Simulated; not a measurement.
# Rb4Cd4Br12Hg, PBE: a self-consistent calculation at fixed positions

Program: an electronic-structure code (development build), plane waves with its own PAW datasets. The cell is a crystal's, with a point defect. It was generated, and needn't be a real material.

## Input

Lengths are in Å, energies in eV and positions fractional. Keys for the starting density, mixing and convergence are left out.

```yaml
crystal:
  lattice:
    - [5.327195, 5.264435, -5.374352]
    - [-5.432874, 5.404596, 5.408835]
    - [5.354446, -0.035598, 5.366004]
  atoms:
    - { symbol: Rb, position: [0.995136, 0.999225, 0.999658] }
    - { symbol: Rb, position: [0.494987, 0.495462, 0.007498] }
    - { symbol: Rb, position: [0.753707, 0.248219, 0.51378] }
    - { symbol: Rb, position: [0.251083, 0.753394, 0.490311] }
    - { symbol: Cd, position: [0.255536, 0.24612, 0.494948] }
    - { symbol: Cd, position: [0.750332, 0.753022, 0.498737] }
    - { symbol: Cd, position: [0.494297, 0.00322, 0.001861] }
    - { symbol: Cd, position: [0.008157, 0.500088, 0.008927] }
    - { symbol: Br, position: [0.3746, 0.129766, 0.742309] }
    - { symbol: Br, position: [0.882079, 0.625202, 0.753157] }
    - { symbol: Br, position: [0.112462, 0.375354, 0.244145] }
    - { symbol: Br, position: [0.61886, 0.87577, 0.242035] }
    - { symbol: Br, position: [0.004999, 0.999257, 0.500809] }
    - { symbol: Br, position: [0.501102, 0.495036, 0.502165] }
    - { symbol: Br, position: [0.763682, 0.257737, 0.008761] }
    - { symbol: Br, position: [0.24221, 0.739631, 0.007631] }
    - { symbol: Br, position: [0.378169, 0.126725, 0.248666] }
    - { symbol: Br, position: [0.874351, 0.624778, 0.248387] }
    - { symbol: Br, position: [0.11762, 0.372585, 0.744261] }
    - { symbol: Br, position: [0.62628, 0.875134, 0.745388] }
    - { symbol: Hg, position: [0.732532, 0.058265, 0.875874] }
kpoints:
  mp_grid: { grid: [2, 2, 3], shift: [0.5, 0.5, 0.0] }
magnetization:
  spin_polarized: false
scf:
  occupations: { method: cold, width: 0.0113 }
  lower_state_search: "off"
hamiltonian:
  pseudopotentials: { kind: paw }
  xc: pbe
basis:
  ecutwfc: 420
```

## Result

- Free energy: -93308.8932 eV per cell, -4443.2806 eV per atom (its zero depends on the PAW datasets)
- Energy extrapolated to zero smearing: -93308.8932 eV per cell
- Valence electrons: 220
- k-points at the start of the run: 6
- Spin: not polarised

Electrons near each atom are the smooth valence density's integral over a sphere (radii in Å: Rb 1.40, Cd 1.40, Br 1.40, Hg 1.40). The spheres may overlap, only waves up to 11 Å⁻¹ are summed, and the values aren't ionic charges.

| Atom | Electrons |
|---|---|
| Rb 1 | 7.48 |
| Rb 2 | 7.43 |
| Rb 3 | 7.44 |
| Rb 4 | 7.43 |
| Cd 5 | 18.79 |
| Cd 6 | 18.78 |
| Cd 7 | 19.17 |
| Cd 8 | 18.90 |
| Br 9 | 6.16 |
| Br 10 | 6.13 |
| Br 11 | 6.18 |
| Br 12 | 6.15 |
| Br 13 | 6.15 |
| Br 14 | 6.14 |
| Br 15 | 6.82 |
| Br 16 | 6.17 |
| Br 17 | 6.17 |
| Br 18 | 6.14 |
| Br 19 | 6.13 |
| Br 20 | 7.31 |
| Hg 21 | 19.97 |

Long-wave Fourier components of the smooth valence density, as its integral over the cell times exp(-iG·r), in electrons:

| h k l | d, Å | Re | Im |
|---|---|---|---|
| 0 1 0 | 8.815 | 17.6 | -7.65 |
| 1 0 0 | 8.663 | -1.06 | 16.8 |
| 1 -1 0 | 7.616 | -9.26 | 15.5 |
| 0 0 1 | 7.580 | 12.9 | 10.1 |
| 0 1 -1 | 5.766 | 4.55 | -16.6 |
| 1 0 -1 | 5.730 | 13.1 | 12.2 |
| 0 1 1 | 5.729 | 14.9 | 7.99 |
| 1 0 1 | 5.679 | -13.2 | 9.57 |
| 1 -1 -1 | 5.379 | -58.9 | 16.5 |
| 1 -1 1 | 5.366 | -79.7 | 7.97 |
| 1 1 0 | 5.334 | -59.7 | 17.4 |
| 1 -2 0 | 4.618 | -9.68 | 9.17 |
| 2 -1 0 | 4.552 | -17.0 | -4.87 |
| 0 2 0 | 4.407 | 11.5 | -10.8 |

This state isn't known to be the ground state.
